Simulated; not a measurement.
# Rb2H8Si2, r2SCAN: a self-consistent calculation at fixed positions

Program: an electronic-structure code (development build), plane waves with its own PAW datasets. The cell is a slab in vacuum. It was generated, and needn't be a real material.

## Input

Lengths are in Å, energies in eV and positions fractional. Keys for the starting density, mixing and convergence are left out.

```yaml
crystal:
  lattice:
    - [5.064469, 0.0, 0.0]
    - [-0.004909, -5.202914, 0.0]
    - [0.0, 0.0, 21.81866719]
  atoms:
    - { symbol: Rb, position: [0.270092, 0.690929, 0.57546008] }
    - { symbol: Rb, position: [0.756943, 0.226353, 0.42245007] }
    - { symbol: H, position: [0.55571, 0.194617, 0.54384978] }
    - { symbol: H, position: [0.256113, 0.947445, 0.3897467] }
    - { symbol: H, position: [0.976514, 0.194437, 0.54416256] }
    - { symbol: H, position: [0.243163, 0.53545, 0.38957467] }
    - { symbol: H, position: [0.470494, 0.715475, 0.45564648] }
    - { symbol: H, position: [0.770267, 0.391671, 0.608361] }
    - { symbol: H, position: [0.050941, 0.720995, 0.45478387] }
    - { symbol: H, position: [0.774443, 0.966783, 0.61042533] }
    - { symbol: Si, position: [0.253109, 0.73016, 0.42415965] }
    - { symbol: Si, position: [0.76645, 0.18408, 0.57706183] }
kpoints:
  mp_grid: { grid: [4, 4, 1], shift: [0.0, 0.5, 0.0] }
magnetization:
  spin_polarized: false
scf:
  occupations: { method: fermi_dirac }
  lower_state_search: "off"
hamiltonian:
  pseudopotentials: { kind: paw }
  xc: r2scan
efield:
  axis: 3
  dipole_correction: true
  amplitude: -0.057
basis:
  ecutwfc: 500
```

## Result

- Free energy: -7955.9186 eV per cell, -662.9932 eV per atom (its zero depends on the PAW datasets)
- Energy extrapolated to zero smearing: -7955.8132 eV per cell
- Valence electrons: 34
- k-points at the start of the run: 8
- Spin: not polarised

Electrons near each atom are the smooth valence density's integral over a sphere (radii in Å: Rb 1.40, H 0.66, Si 1.40). The spheres may overlap, only waves up to 11 Å⁻¹ are summed, and the values aren't ionic charges.

| Atom | Electrons |
|---|---|
| Rb 1 | 7.48 |
| Rb 2 | 7.48 |
| H 3 | 0.86 |
| H 4 | 0.81 |
| H 5 | 0.87 |
| H 6 | 0.88 |
| H 7 | 0.85 |
| H 8 | 0.87 |
| H 9 | 0.91 |
| H 10 | 0.82 |
| Si 11 | 4.97 |
| Si 12 | 4.90 |

Long-wave Fourier components of the smooth valence density, as its integral over the cell times exp(-iG·r), in electrons:

| h k l | d, Å | Re | Im |
|---|---|---|---|
| 0 0 1 | 21.819 | -29.4 | -0.08 |
| 0 0 2 | 10.909 | 17.7 | 0.11 |
| 0 0 3 | 7.273 | -3.61 | -0.05 |
| 0 0 4 | 5.455 | -8.14 | -0.10 |
| 0 1 0 | 5.203 | -0.28 | -0.02 |
| 1 0 0 | 5.064 | -0.05 | -0.04 |
| 0 1 1 | 5.061 | -1.65 | -0.48 |
| 0 1 -1 | 5.061 | 2.21 | 0.46 |
| 1 0 1 | 4.933 | 1.17 | -0.12 |
| 1 0 -1 | 4.933 | -1.02 | 0.26 |
| 0 1 2 | 4.696 | 3.15 | 0.93 |
| 0 1 -2 | 4.696 | -3.64 | -0.75 |
| 1 0 2 | 4.594 | -2.48 | 0.21 |
| 1 0 -2 | 4.594 | 2.21 | -0.50 |

This state isn't known to be the ground state.
